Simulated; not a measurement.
# C6Sc2Al6, r2SCAN: a self-consistent calculation at fixed positions

Program: an electronic-structure code (development build), plane waves with its own PAW datasets. The cell matches entry 1541065 of the Crystallography Open Database, at 1.014 times its volume per atom.

## Input

Lengths are in Å, energies in eV and positions fractional. Keys for the starting density, mixing and convergence are left out.

```yaml
crystal:
  lattice:
    - [3.370304, 0.0, 0.0]
    - [-1.685152, 2.918773, 0.0]
    - [0.0, 0.0, 16.852523]
  atoms:
    - { symbol: C, position: [0.3333, 0.6667, 0.25] }
    - { symbol: C, position: [0.6666, 0.3333, 0.75] }
    - { symbol: C, position: [0.3333, 0.6667, 0.5876] }
    - { symbol: C, position: [0.6666, 0.3333, 0.0876] }
    - { symbol: C, position: [0.3333, 0.6667, 0.9124] }
    - { symbol: C, position: [0.6667, 0.3334, 0.4124] }
    - { symbol: Sc, position: [0.0, 0.0, 0.0] }
    - { symbol: Sc, position: [0.0, 0.0, 0.5] }
    - { symbol: Al, position: [0.3333, 0.6667, 0.1293] }
    - { symbol: Al, position: [0.6666, 0.3333, 0.6293] }
    - { symbol: Al, position: [0.3333, 0.6667, 0.3707] }
    - { symbol: Al, position: [0.6667, 0.3334, 0.8707] }
    - { symbol: Al, position: [0.3333, 0.6667, 0.75] }
    - { symbol: Al, position: [0.6666, 0.3333, 0.25] }
kpoints:
  mp_grid: { grid: [6, 6, 1], shift: [0.0, 0.0, 0.5] }
magnetization:
  spin_polarized: false
scf:
  occupations: { method: fermi_dirac }
  lower_state_search: "off"
hamiltonian:
  pseudopotentials: { kind: paw }
  xc: r2scan
basis:
  ecutwfc: 500
```

## Result

- Free energy: -9040.5114 eV per cell, -645.7508 eV per atom (its zero depends on the PAW datasets)
- Energy extrapolated to zero smearing: -9040.5091 eV per cell
- Valence electrons: 64
- k-points at the start of the run: 20
- Spin: not polarised

Electrons near each atom are the smooth valence density's integral over a sphere (radii in Å: C 1.06, Sc 1.40, Al 1.40). The spheres may overlap, only waves up to 11 Å⁻¹ are summed, and the values aren't ionic charges.

| Atom | Electrons |
|---|---|
| C 1 | 4.18 |
| C 2 | 4.18 |
| C 3 | 3.89 |
| C 4 | 3.89 |
| C 5 | 3.89 |
| C 6 | 3.89 |
| Sc 7 | 9.68 |
| Sc 8 | 9.68 |
| Al 9 | 2.82 |
| Al 10 | 2.82 |
| Al 11 | 2.82 |
| Al 12 | 2.82 |
| Al 13 | 2.93 |
| Al 14 | 2.93 |

Long-wave Fourier components of the smooth valence density, as its integral over the cell times exp(-iG·r), in electrons:

| h k l | d, Å | Re | Im |
|---|---|---|---|
| 0 0 2 | 8.426 | 14.0 | 0.00 |
| 0 0 4 | 4.213 | 12.4 | 0.00 |
| 0 1 0 | 2.919 | 3.53 | 0.00 |
| 1 0 0 | 2.919 | 3.53 | 0.00 |
| 1 -1 0 | 2.919 | 3.53 | 0.00 |
| 0 1 1 | 2.876 | 0.26 | 0.00 |
| 0 1 -1 | 2.876 | -0.26 | 0.00 |
| 1 0 1 | 2.876 | -0.26 | 0.00 |
| 1 0 -1 | 2.876 | 0.26 | 0.00 |
| 1 -1 1 | 2.876 | 0.26 | 0.00 |
| 1 -1 -1 | 2.876 | -0.26 | 0.00 |
| 0 0 6 | 2.809 | -2.81 | 0.00 |
| 0 1 2 | 2.758 | 12.3 | 0.00 |
| 0 1 -2 | 2.758 | 12.3 | 0.00 |

This state isn't known to be the ground state.
